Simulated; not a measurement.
# Y2VO8, a composed functional: a self-consistent calculation at fixed positions

Program: an electronic-structure code (development build), plane waves with its own PAW datasets. The cell is a crystal's, with a point defect. It was generated, and needn't be a real material.

## Input

Lengths are in Å, energies in eV and positions fractional. Keys for the starting density, mixing and convergence are left out.

```yaml
crystal:
  lattice:
    - [-3.463857, 3.537757, 3.105697]
    - [3.544577, -3.542027, 3.201918]
    - [3.456902, 3.535072, -3.110532]
  atoms:
    - { symbol: "Y", position: [0.89354, 0.126146, 0.744852] }
    - { symbol: "Y", position: [0.14275, 0.89511, 0.293351] }
    - { symbol: V, position: [0.61544, 0.385619, 0.263887] }
    - { symbol: O, position: [0.609388, 0.170794, 0.3995] }
    - { symbol: O, position: [0.193861, 0.259913, 0.549239] }
    - { symbol: O, position: [0.250486, 0.189359, 0.055604] }
    - { symbol: O, position: [0.172535, 0.620298, 0.919531] }
    - { symbol: O, position: [0.356186, 0.804356, 0.59962] }
    - { symbol: O, position: [0.795966, 0.361864, 0.073959] }
    - { symbol: O, position: [0.691249, 0.775315, 0.92449] }
    - { symbol: O, position: [0.811097, 0.750404, 0.455669] }
kpoints:
  mp_grid: { grid: [4, 4, 4], shift: [0.5, 0.5, 0.5] }
magnetization:
  spin_polarized: false
scf:
  occupations: { method: gaussian, width: 0.0134 }
  lower_state_search: "off"
hamiltonian:
  pseudopotentials: { kind: paw }
  xc: { exchange: { slater: 0.56, rpbe: 0.44 }, correlation: lyp }
basis:
  ecutwfc: 420
```

## Result

- Free energy: -14868.8198 eV per cell, -1351.7109 eV per atom (its zero depends on the PAW datasets)
- Energy extrapolated to zero smearing: -14868.8188 eV per cell
- Valence electrons: 83
- k-points at the start of the run: 32
- Spin: not polarised

Electrons near each atom are the smooth valence density's integral over a sphere (radii in Å: Y 1.40, V 1.40, O 0.95). The spheres may overlap, only waves up to 11 Å⁻¹ are summed, and the values aren't ionic charges.

| Atom | Electrons |
|---|---|
| Y 1 | 9.01 |
| Y 2 | 9.08 |
| V 3 | 14.59 |
| O 4 | 5.73 |
| O 5 | 5.41 |
| O 6 | 5.69 |
| O 7 | 5.27 |
| O 8 | 5.29 |
| O 9 | 5.62 |
| O 10 | 5.20 |
| O 11 | 5.74 |

Long-wave Fourier components of the smooth valence density, as its integral over the cell times exp(-iG·r), in electrons:

| h k l | d, Å | Re | Im |
|---|---|---|---|
| 1 -1 0 | 4.980 | 1.78 | -10.4 |
| 0 0 1 | 4.970 | -2.99 | -9.33 |
| 0 1 0 | 4.747 | 3.19 | -7.49 |
| 0 1 -1 | 4.710 | -1.00 | -7.39 |
| 1 0 0 | 4.704 | 1.53 | 4.74 |
| 1 0 -1 | 4.626 | -0.97 | -7.89 |
| 1 -1 1 | 3.536 | -28.8 | 2.10 |
| 1 -1 -1 | 3.500 | 25.7 | 2.63 |
| 1 1 -1 | 3.153 | -2.49 | 5.68 |
| 1 -2 1 | 2.839 | 8.63 | -3.64 |
| 1 -2 0 | 2.837 | 7.43 | 5.77 |
| 1 0 1 | 2.833 | 7.36 | 7.65 |
| 0 1 1 | 2.832 | -13.1 | 3.55 |
| 2 -1 0 | 2.810 | 6.49 | 7.06 |

This state isn't known to be the ground state.
